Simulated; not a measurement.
# Co3B2Ho, r2SCAN: a self-consistent calculation at fixed positions

Program: an electronic-structure code (development build), plane waves with its own PAW datasets. The cell is disordered. It was generated, and needn't be a real material.

## Input

Lengths are in Å, energies in eV and positions fractional. Keys for the starting density, mixing and convergence are left out.

```yaml
crystal:
  lattice:
    - [4.103637, 0.673276, 0.308661]
    - [-0.31711, 4.278528, -0.671529]
    - [0.218079, 0.482586, 4.213228]
  atoms:
    - { symbol: Co, position: [0.685615, 0.753632, 0.920351] }
    - { symbol: Co, position: [0.556746, 0.169977, 0.634941] }
    - { symbol: Co, position: [0.021509, 0.31029, 0.82591] }
    - { symbol: B, position: [0.5567, 0.609773, 0.479675] }
    - { symbol: B, position: [0.431861, 0.38561, 0.084829] }
    - { symbol: Ho, position: [0.120318, 0.929572, 0.294317] }
kpoints:
  mp_grid: { grid: [5, 4, 4], shift: [0.5, 0.0, 0.0] }
magnetization:
  spin_polarized: false
scf:
  occupations: { method: fermi_dirac }
  lower_state_search: standard
hamiltonian:
  pseudopotentials: { kind: paw }
  xc: r2scan
basis:
  ecutwfc: 500
```

## Result

- Free energy: -27032.4314 eV per cell, -4505.4052 eV per atom (its zero depends on the PAW datasets)
- Energy extrapolated to zero smearing: -27032.1746 eV per cell
- Valence electrons: 78
- k-points at the start of the run: 42
- Spin: not polarised

Electrons near each atom are the smooth valence density's integral over a sphere (radii in Å: Co 1.39, B 1.15, Ho 1.40). The spheres may overlap, only waves up to 11 Å⁻¹ are summed, and the values aren't ionic charges.

| Atom | Electrons |
|---|---|
| Co 1 | 17.05 |
| Co 2 | 17.22 |
| Co 3 | 16.89 |
| B 4 | 2.66 |
| B 5 | 2.73 |
| Ho 6 | 19.21 |

Long-wave Fourier components of the smooth valence density, as its integral over the cell times exp(-iG·r), in electrons:

| h k l | d, Å | Re | Im |
|---|---|---|---|
| 0 1 0 | 4.323 | 13.8 | -4.72 |
| 0 0 1 | 4.196 | 5.03 | 13.6 |
| 1 0 0 | 4.113 | 3.25 | 5.00 |
| 1 0 1 | 3.179 | -10.3 | -0.89 |
| 1 1 0 | 3.112 | -5.65 | -7.56 |
| 0 1 -1 | 3.100 | -27.6 | 20.7 |
| 0 1 1 | 2.929 | 8.61 | -0.66 |
| 1 -1 0 | 2.863 | 6.07 | -3.10 |
| 1 0 -1 | 2.744 | 22.0 | 16.1 |
| 1 1 1 | 2.588 | -15.0 | -36.1 |
| 1 -1 1 | 2.536 | -4.89 | 8.09 |
| 1 1 -1 | 2.420 | -12.8 | 8.66 |
| 1 -1 -1 | 2.225 | 26.7 | 22.9 |
| 0 2 0 | 2.162 | -16.5 | 6.77 |

This state isn't known to be the ground state.
